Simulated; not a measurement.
# Ba2Ti2O6, r2SCAN: a self-consistent calculation at fixed positions

Program: an electronic-structure code (development build), plane waves with its own PAW datasets. The cell matches entry 1507757 of the Crystallography Open Database, at 1.002 times its volume per atom.

## Input

Lengths are in Å, energies in eV and positions fractional. Keys for the starting density, mixing and convergence are left out.

```yaml
crystal:
  lattice:
    - [4.00978905, 4.00978905, 0.0]
    - [0.0, 4.00978905, 4.00978905]
    - [4.00978905, 0.0, 4.00978905]
  atoms:
    - { symbol: Ba, position: [0.25, 0.25, 0.25] }
    - { symbol: Ba, position: [0.75, 0.75, 0.75] }
    - { symbol: Ti, position: [0.0, 0.0, 0.0] }
    - { symbol: Ti, position: [0.5, 0.5, 0.5] }
    - { symbol: O, position: [0.25, 0.75, 0.25] }
    - { symbol: O, position: [0.75, 0.25, 0.75] }
    - { symbol: O, position: [0.25, 0.25, 0.75] }
    - { symbol: O, position: [0.75, 0.75, 0.25] }
    - { symbol: O, position: [0.25, 0.75, 0.75] }
    - { symbol: O, position: [0.75, 0.25, 0.25] }
kpoints:
  mp_grid: { grid: [4, 4, 4], shift: [0.0, 0.0, 0.0] }
magnetization:
  spin_polarized: false
scf:
  occupations: { method: cold, width: 0.1215 }
hamiltonian:
  pseudopotentials: { kind: paw }
  xc: r2scan
basis:
  ecutwfc: 500
```

## Result

- Free energy: -20367.5764 eV per cell, -2036.7576 eV per atom (its zero depends on the PAW datasets)
- Energy extrapolated to zero smearing: -20367.5764 eV per cell
- Valence electrons: 80
- k-points at the start of the run: 8
- Spin: not polarised

Electrons near each atom are the smooth valence density's integral over a sphere (radii in Å: Ba 1.40, Ti 1.40, O 0.95). The spheres may overlap, only waves up to 11 Å⁻¹ are summed, and the values aren't ionic charges.

| Atom | Electrons |
|---|---|
| Ba 1 | 7.44 |
| Ba 2 | 7.44 |
| Ti 3 | 11.59 |
| Ti 4 | 11.59 |
| O 5 | 5.74 |
| O 6 | 5.74 |
| O 7 | 5.74 |
| O 8 | 5.74 |
| O 9 | 5.74 |
| O 10 | 5.74 |

Long-wave Fourier components of the smooth valence density, as its integral over the cell times exp(-iG·r), in electrons:

| h k l | d, Å | Re | Im |
|---|---|---|---|
| 0 1 1 | 4.010 | 17.0 | 0.00 |
| 1 0 1 | 4.010 | 17.0 | 0.00 |
| 1 1 0 | 4.010 | 17.0 | 0.00 |
| 0 1 -1 | 2.835 | 11.0 | 0.00 |
| 1 0 -1 | 2.835 | 11.0 | 0.00 |
| 1 1 2 | 2.835 | 11.0 | 0.00 |
| 1 2 1 | 2.835 | 11.0 | 0.00 |
| 1 -1 0 | 2.835 | 11.0 | 0.00 |
| 2 1 1 | 2.835 | 11.0 | 0.00 |
| 0 0 2 | 2.315 | -14.3 | 0.00 |
| 0 2 0 | 2.315 | -14.3 | 0.00 |
| 2 0 0 | 2.315 | -14.3 | 0.00 |
| 2 2 2 | 2.315 | -14.3 | 0.00 |
| 0 2 2 | 2.005 | 29.8 | 0.00 |

This state isn't known to be the ground state.
